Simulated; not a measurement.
# Rh3Si2Ce, PBE: a self-consistent calculation at fixed positions

Program: an electronic-structure code (development build), plane waves with its own PAW datasets. The cell is a known structure type with other elements put in, then strained and with its atoms displaced. It was generated, and needn't be a real material.

## Input

Lengths are in Å, energies in eV and positions fractional. Keys for the starting density, mixing and convergence are left out.

```yaml
crystal:
  lattice:
    - [2.91044, 5.05827, -0.017395]
    - [-2.891498, 5.047333, -0.00772]
    - [-0.005466, -0.008192, 3.279558]
  atoms:
    - { symbol: Rh, position: [0.415151, 0.528484, 0.477539] }
    - { symbol: Rh, position: [0.510658, 0.004376, 0.575847] }
    - { symbol: Rh, position: [0.988751, 0.492814, 0.556803] }
    - { symbol: Si, position: [0.354904, 0.312889, 0.059566] }
    - { symbol: Si, position: [0.637773, 0.669417, 0.975954] }
    - { symbol: Ce, position: [0.992677, 0.006868, 0.922881] }
kpoints:
  mp_grid: { grid: [4, 4, 6], shift: [0.5, 0.5, 0.5] }
magnetization:
  spin_polarized: false
scf:
  occupations: { method: fermi_dirac }
  lower_state_search: "off"
hamiltonian:
  pseudopotentials: { kind: paw }
  xc: pbe
basis:
  ecutwfc: 420
```

## Result

- Free energy: -27059.0408 eV per cell, -4509.8401 eV per atom (its zero depends on the PAW datasets)
- Energy extrapolated to zero smearing: -27058.9003 eV per cell
- Valence electrons: 71
- k-points at the start of the run: 48
- Spin: not polarised

Electrons near each atom are the smooth valence density's integral over a sphere (radii in Å: Rh 1.40, Si 1.40, Ce 1.40). The spheres may overlap, only waves up to 11 Å⁻¹ are summed, and the values aren't ionic charges.

| Atom | Electrons |
|---|---|
| Rh 1 | 16.86 |
| Rh 2 | 16.83 |
| Rh 3 | 16.56 |
| Si 4 | 4.87 |
| Si 5 | 4.15 |
| Ce 6 | 9.38 |

Long-wave Fourier components of the smooth valence density, as its integral over the cell times exp(-iG·r), in electrons:

| h k l | d, Å | Re | Im |
|---|---|---|---|
| 1 1 0 | 5.053 | -8.94 | 4.55 |
| 1 0 0 | 5.040 | -7.29 | -5.01 |
| 0 1 0 | 5.024 | -8.04 | 1.03 |
| 0 0 1 | 3.280 | -25.1 | 9.88 |
| 2 1 0 | 2.918 | -0.38 | -11.5 |
| 1 2 0 | 2.908 | -4.22 | 1.19 |
| 1 -1 0 | 2.901 | -6.89 | 7.21 |
| 1 1 -1 | 2.757 | 10.6 | 4.26 |
| 1 0 -1 | 2.756 | 12.2 | 1.86 |
| 0 1 1 | 2.747 | 13.0 | 3.17 |
| 0 1 -1 | 2.746 | 12.6 | -5.62 |
| 1 1 1 | 2.745 | 12.3 | -10.7 |
| 1 0 1 | 2.742 | 8.61 | 5.92 |
| 2 2 0 | 2.526 | 27.1 | 6.26 |

This state isn't known to be the ground state.
